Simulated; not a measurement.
# TiF6ZrSnSrLi2S4, r2SCAN: a self-consistent calculation at fixed positions

Program: an electronic-structure code (development build), plane waves with its own PAW datasets. The cell is a stack of two films. It was generated, and needn't be a real material.

## Input

Lengths are in Å, energies in eV and positions fractional. Keys for the starting density, mixing and convergence are left out.

```yaml
crystal:
  lattice:
    - [6.13509, 0.110419, -0.130623]
    - [-2.698451, 5.375336, 0.05662]
    - [-0.239025, -0.006017, 10.697208]
  atoms:
    - { symbol: Ti, position: [0.66501, 0.166151, 0.154812] }
    - { symbol: F, position: [0.871971, 0.031692, 0.043469] }
    - { symbol: F, position: [0.502322, 0.350687, 0.250267] }
    - { symbol: F, position: [0.32726, 0.00218, 0.040341] }
    - { symbol: F, position: [0.027801, 0.358254, 0.2377] }
    - { symbol: F, position: [0.501929, 0.82824, 0.25966] }
    - { symbol: F, position: [0.834768, 0.522465, 0.057545] }
    - { symbol: Zr, position: [0.343603, 0.522632, 0.358457] }
    - { symbol: Sn, position: [0.703573, 0.328823, 0.889475] }
    - { symbol: Sr, position: [0.438207, 0.651417, 0.629421] }
    - { symbol: Li, position: [0.815314, 0.299082, 0.506228] }
    - { symbol: Li, position: [0.09825, 0.990552, 0.757124] }
    - { symbol: S, position: [0.751404, 0.745948, 0.898497] }
    - { symbol: S, position: [0.136865, 0.353413, 0.864632] }
    - { symbol: S, position: [0.523152, 0.131681, 0.697468] }
    - { symbol: S, position: [0.92518, 0.704424, 0.563949] }
kpoints:
  mp_grid: { grid: [3, 4, 2], shift: [0.5, 0.5, 0.5] }
magnetization:
  spin_polarized: false
scf:
  occupations: { method: fermi_dirac, width: 0.0418 }
  lower_state_search: "off"
hamiltonian:
  pseudopotentials: { kind: paw }
  xc: r2scan
basis:
  ecutwfc: 500
```

## Result

- Free energy: -25191.9448 eV per cell, -1574.4965 eV per atom (its zero depends on the PAW datasets)
- Energy extrapolated to zero smearing: -25191.9034 eV per cell
- Valence electrons: 120
- k-points at the start of the run: 12
- Spin: not polarised

Electrons near each atom are the smooth valence density's integral over a sphere (radii in Å: Ti 1.40, F 0.96, Zr 1.40, Sn 1.40, Sr 1.40, Li 1.40, S 1.32). The spheres may overlap, only waves up to 11 Å⁻¹ are summed, and the values aren't ionic charges.

| Atom | Electrons |
|---|---|
| Ti 1 | 10.59 |
| F 2 | 6.64 |
| F 3 | 6.74 |
| F 4 | 6.61 |
| F 5 | 6.71 |
| F 6 | 6.76 |
| F 7 | 6.72 |
| Zr 8 | 10.00 |
| Sn 9 | 12.25 |
| Sr 10 | 8.08 |
| Li 11 | 2.55 |
| Li 12 | 2.74 |
| S 13 | 5.18 |
| S 14 | 5.15 |
| S 15 | 5.40 |
| S 16 | 5.18 |

Long-wave Fourier components of the smooth valence density, as its integral over the cell times exp(-iG·r), in electrons:

| h k l | d, Å | Re | Im |
|---|---|---|---|
| 0 0 1 | 10.690 | 21.9 | -11.1 |
| 1 0 0 | 5.529 | -16.2 | 17.1 |
| 0 1 0 | 5.423 | -11.7 | -16.0 |
| 0 0 2 | 5.345 | -6.57 | -5.10 |
| 1 -1 0 | 5.138 | -13.8 | 2.38 |
| 1 0 -1 | 4.992 | 9.69 | 12.7 |
| 0 1 1 | 4.836 | 5.11 | -14.6 |
| 0 1 -1 | 4.836 | 18.6 | -20.0 |
| 1 0 1 | 4.834 | 3.43 | 26.9 |
| 1 -1 -1 | 4.698 | -21.8 | -19.5 |
| 1 -1 1 | 4.566 | 2.69 | -7.39 |
| 1 0 -2 | 3.921 | 10.6 | 8.64 |
| 0 1 2 | 3.807 | 8.28 | -7.52 |
| 0 1 -2 | 3.807 | 0.60 | 24.5 |

This state isn't known to be the ground state.
